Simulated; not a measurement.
# O4Dy2Zn2Cl2, PBE +U: a self-consistent calculation at fixed positions

Program: an electronic-structure code (development build), plane waves with its own PAW datasets. The cell is a known structure type with other elements put in, at an estimated volume. It was generated, and needn't be a real material.

## Input

Lengths are in Å, energies in eV and positions fractional. Keys for the starting density, mixing and convergence are left out.

```yaml
crystal:
  lattice:
    - [0.0, 3.85882884, 0.0]
    - [5.03976366, -1.92941392, 0.0]
    - [2.05462446, 0.0, -8.53843443]
  atoms:
    - { symbol: O, position: [0.6815, 0.363, 0.9461] }
    - { symbol: O, position: [0.3185, 0.637, 0.0539] }
    - { symbol: Dy, position: [0.6079, 0.2158, 0.7065], spin: 5.0 }
    - { symbol: Dy, position: [0.3921, 0.7842, 0.2935], spin: -5.0 }
    - { symbol: Zn, position: [0.1372, 0.2744, 0.9999] }
    - { symbol: Zn, position: [0.8628, 0.7256, 0.0001] }
    - { symbol: Cl, position: [0.3354, 0.6708, 0.6245] }
    - { symbol: Cl, position: [0.6646, 0.3292, 0.3755] }
    - { symbol: O, position: [0.0253, 0.0506, 0.8367] }
    - { symbol: O, position: [0.9747, 0.9494, 0.1633] }
kpoints:
  mp_grid: { grid: [5, 4, 2], shift: [0.5, 0.0, 0.0] }
magnetization:
  spin_polarized: true
scf:
  occupations: { method: fermi_dirac }
hamiltonian:
  pseudopotentials: { kind: paw }
  xc: pbe
  hubbard:
    projectors: all-electron-ortho-atomic
    sites: [{ species: Dy, l: f, u_eff: 5.86 }]
basis:
  ecutwfc: 420
```

## Result

- Free energy: -32287.2055 eV per cell, -3228.7206 eV per atom (its zero depends on the PAW datasets)
- Energy extrapolated to zero smearing: -32287.1912 eV per cell
- Valence electrons: 102
- k-points at the start of the run: 22
- Spin: collinear
- Total spin moment of the cell: about 0.0 μB

Electrons near each atom are the smooth valence density's integral over a sphere (radii in Å: O 0.95, Dy 1.40, Zn 1.40, Cl 1.28). The spheres may overlap, only waves up to 11 Å⁻¹ are summed, and the values aren't ionic charges. The spin moments are the program's own, from other spheres that don't overlap.

| Atom | Electrons | Spin moment, μB |
|---|---|---|
| O 1 | 5.69 | -0.01 |
| O 2 | 5.69 | 0.01 |
| Dy 3 | 17.67 | 4.90 |
| Dy 4 | 17.67 | -4.90 |
| Zn 5 | 12.06 | 0.00 |
| Zn 6 | 12.06 | 0.00 |
| Cl 7 | 6.25 | 0.00 |
| Cl 8 | 6.25 | 0.00 |
| O 9 | 5.73 | -0.01 |
| O 10 | 5.73 | 0.01 |

Long-wave Fourier components of the smooth valence density, as its integral over the cell times exp(-iG·r), in electrons:

| h k l | d, Å | Re | Im |
|---|---|---|---|
| 0 0 1 | 8.538 | 20.9 | 0.00 |
| 0 1 0 | 4.900 | 1.77 | 0.00 |
| 0 1 1 | 4.757 | 26.4 | 0.00 |
| 0 0 2 | 4.269 | -3.02 | 0.00 |
| 0 1 -1 | 3.876 | -29.7 | 0.00 |
| 0 1 2 | 3.672 | -16.5 | 0.00 |
| 1 0 0 | 3.591 | -8.59 | 0.00 |
| 1 -1 0 | 3.591 | -8.59 | 0.00 |
| 1 0 1 | 3.416 | 8.43 | 0.00 |
| 1 -1 -1 | 3.416 | 8.45 | 0.00 |
| 1 0 -1 | 3.213 | 33.5 | 0.00 |
| 1 -1 1 | 3.213 | 33.5 | 0.00 |
| 0 1 -2 | 2.900 | -15.7 | 0.00 |
| 1 0 2 | 2.872 | 18.1 | 0.00 |

This state isn't known to be the ground state. An open f shell has many self-consistent states, and a run often ends in a higher one.
